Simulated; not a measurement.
# Si4P2Os10, r2SCAN: a self-consistent calculation at fixed positions

Program: an electronic-structure code (development build), plane waves with its own PAW datasets. The cell is a known structure type with other elements put in, at an estimated volume. It was generated, and needn't be a real material.

## Input

Lengths are in Å, energies in eV and positions fractional. Keys for the starting density, mixing and convergence are left out.

```yaml
crystal:
  lattice:
    - [0.0, 6.013859, 0.0]
    - [6.013859, 0.0, 0.0]
    - [3.006929, 3.006929, -5.667201]
  atoms:
    - { symbol: Si, position: [0.875, 0.375, 0.0] }
    - { symbol: Si, position: [0.375, 0.125, 0.0] }
    - { symbol: Si, position: [0.125, 0.625, 0.0] }
    - { symbol: Si, position: [0.625, 0.875, 0.0] }
    - { symbol: P, position: [0.25, 0.25, 0.5] }
    - { symbol: P, position: [0.75, 0.75, 0.5] }
    - { symbol: Os, position: [0.0, 0.0, 0.0] }
    - { symbol: Os, position: [0.5, 0.5, 0.0] }
    - { symbol: Os, position: [0.809, 0.309, 0.72] }
    - { symbol: Os, position: [0.309, 0.471, 0.72] }
    - { symbol: Os, position: [0.471, 0.971, 0.72] }
    - { symbol: Os, position: [0.971, 0.809, 0.72] }
    - { symbol: Os, position: [0.691, 0.529, 0.28] }
    - { symbol: Os, position: [0.191, 0.691, 0.28] }
    - { symbol: Os, position: [0.029, 0.191, 0.28] }
    - { symbol: Os, position: [0.529, 0.029, 0.28] }
kpoints:
  mp_grid: { grid: [4, 4, 3], shift: [0.5, 0.5, 0.5] }
magnetization:
  spin_polarized: false
scf:
  occupations: { method: fermi_dirac, width: 0.0491 }
  lower_state_search: "off"
hamiltonian:
  pseudopotentials: { kind: paw }
  xc: r2scan
basis:
  ecutwfc: 500
```

## Result

- Free energy: -118043.2632 eV per cell, -7377.7040 eV per atom (its zero depends on the PAW datasets)
- Energy extrapolated to zero smearing: -118043.2175 eV per cell
- Valence electrons: 186
- k-points at the start of the run: 16
- Spin: not polarised

Electrons near each atom are the smooth valence density's integral over a sphere (radii in Å: Si 1.40, P 1.39, Os 1.40). The spheres may overlap, only waves up to 11 Å⁻¹ are summed, and the values aren't ionic charges.

| Atom | Electrons |
|---|---|
| Si 1 | 5.30 |
| Si 2 | 5.30 |
| Si 3 | 5.30 |
| Si 4 | 5.30 |
| P 5 | 5.09 |
| P 6 | 5.09 |
| Os 7 | 15.58 |
| Os 8 | 15.58 |
| Os 9 | 15.24 |
| Os 10 | 15.24 |
| Os 11 | 15.24 |
| Os 12 | 15.24 |
| Os 13 | 15.24 |
| Os 14 | 15.24 |
| Os 15 | 15.24 |
| Os 16 | 15.24 |

Long-wave Fourier components of the smooth valence density, as its integral over the cell times exp(-iG·r), in electrons:

| h k l | d, Å | Re | Im |
|---|---|---|---|
| 0 0 1 | 5.667 | 10.9 | 0.00 |
| 1 1 1 | 4.252 | 2.79 | 0.00 |
| 1 -1 0 | 4.252 | 2.78 | 0.00 |
| 1 1 0 | 3.401 | 16.7 | 0.00 |
| 1 1 2 | 3.401 | 16.7 | 0.00 |
| 1 -1 1 | 3.401 | 16.7 | 0.00 |
| 1 -1 -1 | 3.401 | 16.7 | 0.00 |
| 0 2 1 | 3.007 | -16.7 | 0.00 |
| 2 0 1 | 3.007 | -16.7 | 0.00 |
| 0 0 2 | 2.834 | -40.1 | 0.00 |
| 0 2 0 | 2.656 | 19.6 | 0.00 |
| 0 2 2 | 2.656 | 19.6 | 0.00 |
| 2 0 0 | 2.656 | 19.6 | 0.00 |
| 2 0 2 | 2.656 | 19.6 | 0.00 |

This state isn't known to be the ground state.
